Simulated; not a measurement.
# F6CrCs, PBEsol: a self-consistent calculation at fixed positions

Program: an electronic-structure code (development build), plane waves with its own PAW datasets. The cell is a crystal's, with a point defect. It was generated, and needn't be a real material.

## Input

Lengths are in Å, energies in eV and positions fractional. Keys for the starting density, mixing and convergence are left out.

```yaml
crystal:
  lattice:
    - [-0.215241, 4.334492, 4.487206]
    - [4.386303, -0.094401, 4.366365]
    - [4.367272, 4.194621, -0.07537]
  atoms:
    - { symbol: F, position: [0.814823, 0.184057, 0.219569] }
    - { symbol: F, position: [0.195631, 0.803509, 0.186425] }
    - { symbol: F, position: [0.183696, 0.800658, 0.814987] }
    - { symbol: F, position: [0.815031, 0.185108, 0.818962] }
    - { symbol: F, position: [0.181033, 0.211941, 0.80591] }
    - { symbol: F, position: [0.816708, 0.817969, 0.166478] }
    - { symbol: Cr, position: [0.009256, 0.997411, 0.993421] }
    - { symbol: Cs, position: [0.761227, 0.738385, 0.739681] }
kpoints:
  mp_grid: { grid: [4, 4, 4], shift: [0.5, 0.0, 0.0] }
magnetization:
  spin_polarized: false
scf:
  occupations: { method: cold, width: 0.016 }
  lower_state_search: "off"
hamiltonian:
  pseudopotentials: { kind: paw }
  xc: pbesol
basis:
  ecutwfc: 420
```

## Result

- Free energy: -13739.4312 eV per cell, -1717.4289 eV per atom (its zero depends on the PAW datasets)
- Energy extrapolated to zero smearing: -13739.4305 eV per cell
- Valence electrons: 65
- k-points at the start of the run: 32
- Spin: not polarised

Electrons near each atom are the smooth valence density's integral over a sphere (radii in Å: F 0.96, Cr 1.40, Cs 1.40). The spheres may overlap, only waves up to 11 Å⁻¹ are summed, and the values aren't ionic charges.

| Atom | Electrons |
|---|---|
| F 1 | 6.68 |
| F 2 | 6.78 |
| F 3 | 6.75 |
| F 4 | 6.83 |
| F 5 | 6.72 |
| F 6 | 6.78 |
| Cr 7 | 18.27 |
| Cs 8 | 6.69 |

Long-wave Fourier components of the smooth valence density, as the integral over the cell of the density times exp(-iG·r), in electrons:

| h k l | d, Å | Re | Im |
|---|---|---|---|
| 1 0 0 | 5.283 | 27.4 | 5.25 |
| 0 1 0 | 5.099 | 24.6 | 5.94 |
| 0 0 1 | 5.062 | 25.6 | 6.17 |
| 1 1 1 | 4.954 | 24.3 | -6.07 |
| 0 1 1 | 4.476 | 20.9 | 0.63 |
| 1 1 0 | 4.461 | 21.8 | 1.01 |
| 1 0 1 | 4.307 | 21.9 | 0.16 |
| 1 0 -1 | 3.231 | 8.29 | -1.96 |
| 1 -1 0 | 3.189 | 7.70 | 0.88 |
| 2 1 1 | 3.112 | 7.62 | -0.80 |
| 1 2 1 | 3.093 | 5.66 | 1.72 |
| 0 1 -1 | 3.085 | 7.80 | 2.55 |
| 1 1 2 | 3.025 | 6.48 | 3.48 |
| 1 -1 -1 | 2.766 | 7.50 | -4.18 |

This state isn't known to be the ground state. Spin polarisation was switched off, and a magnetic state may lie much lower.
